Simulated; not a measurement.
# Ru2BrSi2, PBE: a self-consistent calculation at fixed positions

Program: an electronic-structure code (development build), plane waves with its own PAW datasets. The cell is a known structure type with other elements put in, then strained and with its atoms displaced. It was generated, and needn't be a real material.

## Input

Lengths are in Å, energies in eV and positions fractional. Keys for the starting density, mixing and convergence are left out.

```yaml
crystal:
  lattice:
    - [-0.138619, 4.3056, -0.061682]
    - [4.15414, -0.138619, -0.067625]
    - [2.0857, 2.154581, -4.862857]
  atoms:
    - { symbol: Ru, position: [0.760369, 0.252628, 0.475565] }
    - { symbol: Ru, position: [0.261885, 0.750679, 0.486437] }
    - { symbol: Br, position: [0.988097, 2.5e-05, 0.01315] }
    - { symbol: Si, position: [0.393164, 0.38795, 0.232777] }
    - { symbol: Si, position: [0.633048, 0.630023, 0.745424] }
kpoints:
  mp_grid: { grid: [5, 5, 4], shift: [0.5, 0.0, 0.0] }
magnetization:
  spin_polarized: false
scf:
  occupations: { method: cold, width: 0.1357 }
  lower_state_search: "off"
hamiltonian:
  pseudopotentials: { kind: paw }
  xc: pbe
basis:
  ecutwfc: 420
```

## Result

- Free energy: -15811.5640 eV per cell, -3162.3128 eV per atom (its zero depends on the PAW datasets)
- Energy extrapolated to zero smearing: -15811.5643 eV per cell
- Valence electrons: 47
- k-points at the start of the run: 51
- Spin: not polarised

Electrons near each atom are the smooth valence density's integral over a sphere (radii in Å: Ru 1.40, Br 1.40, Si 1.40). The spheres may overlap, only waves up to 11 Å⁻¹ are summed, and the values aren't ionic charges.

| Atom | Electrons |
|---|---|
| Ru 1 | 15.23 |
| Ru 2 | 15.22 |
| Br 3 | 5.93 |
| Si 4 | 3.78 |
| Si 5 | 3.68 |

Long-wave Fourier components of the smooth valence density, as its integral over the cell times exp(-iG·r), in electrons:

| h k l | d, Å | Re | Im |
|---|---|---|---|
| 0 0 1 | 4.795 | -20.7 | -3.45 |
| 1 0 1 | 3.967 | 2.28 | 0.06 |
| 1 0 0 | 3.877 | 1.20 | 0.51 |
| 0 1 1 | 3.853 | 0.69 | -0.41 |
| 0 1 0 | 3.759 | 1.23 | 0.13 |
| 1 -1 0 | 3.087 | -14.6 | 1.35 |
| 1 1 1 | 2.889 | -14.1 | -0.91 |
| 1 0 2 | 2.603 | 1.80 | -0.34 |
| 1 -1 -1 | 2.600 | 18.5 | -2.65 |
| 1 -1 1 | 2.592 | 18.6 | 0.96 |
| 0 1 2 | 2.574 | 3.85 | -0.04 |
| 1 0 -1 | 2.528 | 2.27 | 0.25 |
| 1 1 2 | 2.525 | 17.8 | 2.38 |
| 0 1 -1 | 2.491 | 3.22 | -0.05 |

This state isn't known to be the ground state.
